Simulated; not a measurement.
# Ag8Sn8Sc8, r2SCAN: a self-consistent calculation at fixed positions

Program: an electronic-structure code (development build), plane waves with its own PAW datasets. The cell is a crystal's, with a point defect. It was generated, and needn't be a real material.

## Input

Lengths are in Å, energies in eV and positions fractional. Keys for the starting density, mixing and convergence are left out.

```yaml
crystal:
  lattice:
    - [6.523924, 3.539053, -0.005365]
    - [-4.671501, 7.636202, -0.071713]
    - [0.023909, -0.051126, 7.394436]
  atoms:
    - { symbol: Ag, position: [0.33411, 0.500552, 0.308405] }
    - { symbol: Ag, position: [0.335319, 0.010794, 0.313524] }
    - { symbol: Ag, position: [0.835828, 0.25569, 0.298553] }
    - { symbol: Ag, position: [0.831122, 0.757279, 0.307342] }
    - { symbol: Ag, position: [0.163817, 0.269523, 0.799213] }
    - { symbol: Ag, position: [0.171396, 0.745577, 0.810304] }
    - { symbol: Ag, position: [0.660216, 0.99629, 0.804156] }
    - { symbol: Ag, position: [0.684624, 0.495673, 0.804052] }
    - { symbol: Sn, position: [0.337217, 0.50713, 0.716015] }
    - { symbol: Sn, position: [0.327896, 0.007718, 0.697728] }
    - { symbol: Sn, position: [0.809083, 0.251336, 0.711708] }
    - { symbol: Sn, position: [0.818218, 0.7418, 0.7317] }
    - { symbol: Sn, position: [0.177135, 0.248417, 0.213645] }
    - { symbol: Sc, position: [0.164168, 0.746501, 0.237622] }
    - { symbol: Sn, position: [0.652417, 0.003041, 0.218473] }
    - { symbol: Sn, position: [0.655823, 0.49494, 0.22501] }
    - { symbol: Sc, position: [0.00912, 0.999714, 0.010795] }
    - { symbol: Sc, position: [0.010175, 0.492407, 0.006809] }
    - { symbol: Sc, position: [0.50585, 0.254936, 0.999492] }
    - { symbol: Sn, position: [0.509183, 0.767687, 0.997362] }
    - { symbol: Sc, position: [0.006027, 0.992262, 0.502973] }
    - { symbol: Sc, position: [0.006406, 0.509353, 0.492909] }
    - { symbol: Sc, position: [0.506576, 0.25621, 0.49647] }
    - { symbol: Sc, position: [0.514477, 0.769008, 0.489509] }
kpoints:
  mp_grid: { grid: [3, 2, 3], shift: [0.0, 0.5, 0.0] }
magnetization:
  spin_polarized: false
scf:
  occupations: { method: cold, width: 0.0198 }
  lower_state_search: "off"
hamiltonian:
  pseudopotentials: { kind: paw }
  xc: r2scan
basis:
  ecutwfc: 500
```

## Result

- Free energy: -126268.7011 eV per cell, -5261.1959 eV per atom (its zero depends on the PAW datasets)
- Energy extrapolated to zero smearing: -126268.7010 eV per cell
- Valence electrons: 352
- k-points at the start of the run: 9
- Spin: not polarised

Electrons near each atom are the smooth valence density's integral over a sphere (radii in Å: Ag 1.40, Sn 1.40, Sc 1.40). The spheres may overlap, only waves up to 11 Å⁻¹ are summed, and the values aren't ionic charges.

| Atom | Electrons |
|---|---|
| Ag 1 | 18.47 |
| Ag 2 | 18.50 |
| Ag 3 | 18.37 |
| Ag 4 | 18.39 |
| Ag 5 | 18.34 |
| Ag 6 | 18.33 |
| Ag 7 | 18.40 |
| Ag 8 | 18.48 |
| Sn 9 | 12.53 |
| Sn 10 | 12.54 |
| Sn 11 | 12.57 |
| Sn 12 | 12.55 |
| Sn 13 | 12.58 |
| Sc 14 | 9.67 |
| Sn 15 | 12.59 |
| Sn 16 | 12.55 |
| Sc 17 | 9.39 |
| Sc 18 | 9.45 |
| Sc 19 | 9.47 |
| Sn 20 | 12.28 |
| Sc 21 | 9.46 |
| Sc 22 | 9.46 |
| Sc 23 | 9.53 |
| Sc 24 | 9.50 |

Long-wave Fourier components of the smooth valence density, as the integral over the cell of the density times exp(-iG·r), in electrons:

| h k l | d, Å | Re | Im |
|---|---|---|---|
| 0 1 0 | 8.939 | -1.52 | -1.39 |
| 1 0 0 | 7.412 | -8.31 | 3.31 |
| 0 0 1 | 7.394 | -1.41 | 0.58 |
| 1 -1 0 | 5.857 | -1.90 | 2.37 |
| 0 1 -1 | 5.742 | 2.09 | 4.25 |
| 0 1 1 | 5.654 | -5.73 | -1.51 |
| 1 1 0 | 5.565 | -8.51 | -1.58 |
| 1 0 -1 | 5.240 | -0.33 | 1.50 |
| 1 0 1 | 5.229 | -1.20 | 3.96 |
| 1 -1 1 | 4.611 | -0.22 | 1.19 |
| 1 -1 -1 | 4.572 | -0.64 | 11.5 |
| 1 1 -1 | 4.471 | -1.22 | -2.75 |
| 0 2 0 | 4.469 | 0.79 | 7.73 |
| 1 1 1 | 4.423 | -1.62 | -1.48 |

This state isn't known to be the ground state.
